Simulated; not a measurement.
# N6WSr2Ni, PBE: a self-consistent calculation at fixed positions

Program: an electronic-structure code (development build), plane waves with its own PAW datasets. The cell is a known structure type with other elements put in, then strained and with its atoms displaced. It was generated, and needn't be a real material.

## Input

Lengths are in Å, energies in eV and positions fractional. Keys for the starting density, mixing and convergence are left out.

```yaml
crystal:
  lattice:
    - [-0.034358, 5.583574, -0.048999]
    - [5.715463, -0.034358, -0.114131]
    - [2.921812, 2.809494, -4.130661]
  atoms:
    - { symbol: "N", position: [0.240753, 0.296368, 0.980269] }
    - { symbol: "N", position: [0.310472, 0.759122, 0.010541] }
    - { symbol: "N", position: [0.774439, 0.717965, 0.002711] }
    - { symbol: "N", position: [0.69551, 0.222732, 0.011346] }
    - { symbol: "N", position: [0.241627, 0.247108, 0.504125] }
    - { symbol: "N", position: [0.749303, 0.738212, 0.528029] }
    - { symbol: W, position: [0.498726, 0.501917, 0.006069] }
    - { symbol: Sr, position: [0.764431, 0.257329, 0.498749] }
    - { symbol: Sr, position: [0.266088, 0.747325, 0.506817] }
    - { symbol: Ni, position: [0.009091, 0.975138, 0.98931] }
kpoints:
  mp_grid: { grid: [4, 4, 5], shift: [0.5, 0.0, 0.0] }
magnetization:
  spin_polarized: false
scf:
  occupations: { method: fermi_dirac }
  lower_state_search: "off"
hamiltonian:
  pseudopotentials: { kind: paw }
  xc: pbe
basis:
  ecutwfc: 420
```

## Result

- Free energy: -25614.4818 eV per cell, -2561.4482 eV per atom (its zero depends on the PAW datasets)
- Energy extrapolated to zero smearing: -25614.3378 eV per cell
- Valence electrons: 82
- k-points at the start of the run: 40
- Spin: not polarised

Electrons near each atom are the smooth valence density's integral over a sphere (radii in Å: N 1.02, W 1.40, Sr 1.40, Ni 1.38). The spheres may overlap, only waves up to 11 Å⁻¹ are summed, and the values aren't ionic charges.

| Atom | Electrons |
|---|---|
| N 1 | 4.72 |
| N 2 | 4.89 |
| N 3 | 4.81 |
| N 4 | 4.72 |
| N 5 | 4.73 |
| N 6 | 4.73 |
| W 7 | 13.76 |
| Sr 8 | 8.09 |
| Sr 9 | 8.12 |
| Ni 10 | 17.86 |

Long-wave Fourier components of the smooth valence density, as its integral over the cell times exp(-iG·r), in electrons:

| h k l | d, Å | Re | Im |
|---|---|---|---|
| 0 1 1 | 4.757 | 4.10 | 4.00 |
| 1 0 1 | 4.634 | 3.46 | 0.76 |
| 0 1 0 | 4.580 | 3.46 | 2.70 |
| 1 0 0 | 4.558 | 3.42 | -0.96 |
| 0 0 1 | 4.046 | 20.2 | 1.57 |
| 1 -1 0 | 4.018 | 19.6 | -1.53 |
| 1 1 1 | 3.967 | 19.0 | 3.54 |
| 1 1 2 | 2.892 | 21.4 | 1.38 |
| 1 -1 -1 | 2.873 | 21.7 | -4.67 |
| 0 2 1 | 2.856 | 22.0 | 3.91 |
| 1 -1 1 | 2.829 | 21.5 | -0.90 |
| 2 0 1 | 2.791 | 23.3 | -2.00 |
| 1 1 0 | 2.777 | 20.8 | 0.64 |
| 0 1 2 | 2.478 | 6.86 | 3.82 |

This state isn't known to be the ground state.
